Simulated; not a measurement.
# NiRh2Se4, PBE: a self-consistent calculation at fixed positions

Program: an electronic-structure code (development build), plane waves with its own PAW datasets. The cell is strained, with displaced atoms. It was generated, and needn't be a real material.

## Input

Lengths are in Å, energies in eV and positions fractional. Keys for the starting density, mixing and convergence are left out.

```yaml
crystal:
  lattice:
    - [0.020724, 3.661503, -0.023755]
    - [6.342921, 0.035677, 0.003535]
    - [-2.950175, 1.849385, -5.519435]
  atoms:
    - { symbol: Ni, position: [0.077926, 0.98005, 0.975463] }
    - { symbol: Rh, position: [0.217617, 0.728142, 0.474684] }
    - { symbol: Rh, position: [0.726352, 0.252685, 0.511137] }
    - { symbol: Se, position: [0.373027, 0.96705, 0.276886] }
    - { symbol: Se, position: [0.666061, 0.003253, 0.707646] }
    - { symbol: Se, position: [0.873131, 0.444855, 0.226671] }
    - { symbol: Se, position: [0.115246, 0.52799, 0.75987] }
kpoints:
  mp_grid: { grid: [5, 3, 3], shift: [0.5, 0.5, 0.5] }
magnetization:
  spin_polarized: false
scf:
  occupations: { method: fermi_dirac }
  lower_state_search: "off"
hamiltonian:
  pseudopotentials: { kind: paw }
  xc: pbe
basis:
  ecutwfc: 420
```

## Result

- Free energy: -40523.6036 eV per cell, -5789.0862 eV per atom (its zero depends on the PAW datasets)
- Energy extrapolated to zero smearing: -40523.5215 eV per cell
- Valence electrons: 116
- k-points at the start of the run: 23
- Spin: not polarised

Electrons near each atom are the smooth valence density's integral over a sphere (radii in Å: Ni 1.38, Rh 1.40, Se 1.40). The spheres may overlap, only waves up to 11 Å⁻¹ are summed, and the values aren't ionic charges.

| Atom | Electrons |
|---|---|
| Ni 1 | 17.54 |
| Rh 2 | 16.55 |
| Rh 3 | 16.47 |
| Se 4 | 15.22 |
| Se 5 | 15.31 |
| Se 6 | 15.04 |
| Se 7 | 15.06 |

Long-wave Fourier components of the smooth valence density, as the integral over the cell of the density times exp(-iG·r), in electrons:

| h k l | d, Å | Re | Im |
|---|---|---|---|
| 0 1 0 | 5.585 | 14.7 | 2.20 |
| 0 0 1 | 5.506 | -16.0 | 1.05 |
| 0 1 -1 | 5.406 | 10.5 | -0.70 |
| 1 0 1 | 3.488 | 13.0 | -2.98 |
| 1 0 0 | 3.461 | 16.3 | -4.34 |
| 0 1 1 | 3.229 | 7.42 | 2.97 |
| 1 1 0 | 3.185 | 11.6 | -0.85 |
| 0 2 -1 | 3.169 | 17.6 | 0.55 |
| 1 -1 1 | 3.155 | 9.43 | -0.47 |
| 0 1 -2 | 3.126 | 20.2 | -2.55 |
| 1 1 1 | 2.794 | -39.5 | -11.5 |
| 0 2 0 | 2.792 | 30.4 | 7.66 |
| 0 0 2 | 2.753 | -6.69 | 2.21 |
| 1 -1 0 | 2.747 | -40.6 | -5.96 |

This state isn't known to be the ground state. Spin polarisation was switched off, and a magnetic state may lie much lower.
